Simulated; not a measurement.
# Co2CrGaCd4Au2, r2SCAN: a self-consistent calculation at fixed positions

Program: an electronic-structure code (development build), plane waves with its own PAW datasets. The cell is a stack of two films. It was generated, and needn't be a real material.

## Input

Lengths are in Å, energies in eV and positions fractional. Keys for the starting density, mixing and convergence are left out.

```yaml
crystal:
  lattice:
    - [4.156937, 0.048185, 0.007331]
    - [-2.036739, 3.546642, 0.029524]
    - [0.023967, 0.125289, 13.657553]
  atoms:
    - { symbol: Co, position: [0.833506, 0.666918, 0.092934] }
    - { symbol: Co, position: [0.570168, 0.046893, 0.227763] }
    - { symbol: Cr, position: [0.523598, 0.046978, 0.044545] }
    - { symbol: Ga, position: [0.186462, 0.391241, 0.156368] }
    - { symbol: Cd, position: [0.855791, 0.943685, 0.381385] }
    - { symbol: Cd, position: [0.874907, 0.958162, 0.692632] }
    - { symbol: Cd, position: [0.243985, 0.68601, 0.361452] }
    - { symbol: Cd, position: [0.216991, 0.594442, 0.713255] }
    - { symbol: Au, position: [0.575883, 0.363026, 0.529051] }
    - { symbol: Au, position: [0.538499, 0.318171, 0.874495] }
kpoints:
  mp_grid: { grid: [5, 5, 2], shift: [0.0, 0.5, 0.5] }
magnetization:
  spin_polarized: false
scf:
  occupations: { method: fermi_dirac }
  lower_state_search: "off"
hamiltonian:
  pseudopotentials: { kind: paw }
  xc: r2scan
basis:
  ecutwfc: 500
```

## Result

- Free energy: -76825.9735 eV per cell, -7682.5973 eV per atom (its zero depends on the PAW datasets)
- Energy extrapolated to zero smearing: -76825.8502 eV per cell
- Valence electrons: 179
- k-points at the start of the run: 25
- Spin: not polarised

Electrons near each atom are the smooth valence density's integral over a sphere (radii in Å: Co 1.39, Cr 1.40, Ga 1.40, Cd 1.40, Au 1.40). The spheres may overlap, only waves up to 11 Å⁻¹ are summed, and the values aren't ionic charges.

| Atom | Electrons |
|---|---|
| Co 1 | 16.66 |
| Co 2 | 16.73 |
| Cr 3 | 13.22 |
| Ga 4 | 12.20 |
| Cd 5 | 19.24 |
| Cd 6 | 19.08 |
| Cd 7 | 19.31 |
| Cd 8 | 19.10 |
| Au 9 | 17.72 |
| Au 10 | 17.73 |

Long-wave Fourier components of the smooth valence density, as its integral over the cell times exp(-iG·r), in electrons:

| h k l | d, Å | Re | Im |
|---|---|---|---|
| 0 0 1 | 13.656 | -6.98 | -14.5 |
| 0 0 2 | 6.828 | -18.6 | -9.74 |
| 0 0 3 | 4.552 | 13.9 | -34.7 |
| 1 0 0 | 3.629 | -13.6 | 12.4 |
| 0 1 0 | 3.570 | 4.30 | 7.29 |
| 1 -1 0 | 3.556 | -7.56 | 2.83 |
| 1 0 1 | 3.518 | -9.83 | 6.80 |
| 1 0 -1 | 3.496 | -15.1 | 0.92 |
| 0 1 1 | 3.469 | 6.48 | -25.9 |
| 1 -1 -1 | 3.447 | -14.8 | -32.0 |
| 0 1 -1 | 3.438 | -11.9 | 3.05 |
| 1 -1 1 | 3.436 | -1.19 | -0.21 |
| 0 0 4 | 3.414 | -21.2 | 9.88 |
| 1 0 2 | 3.220 | -8.32 | 9.22 |

This state isn't known to be the ground state.
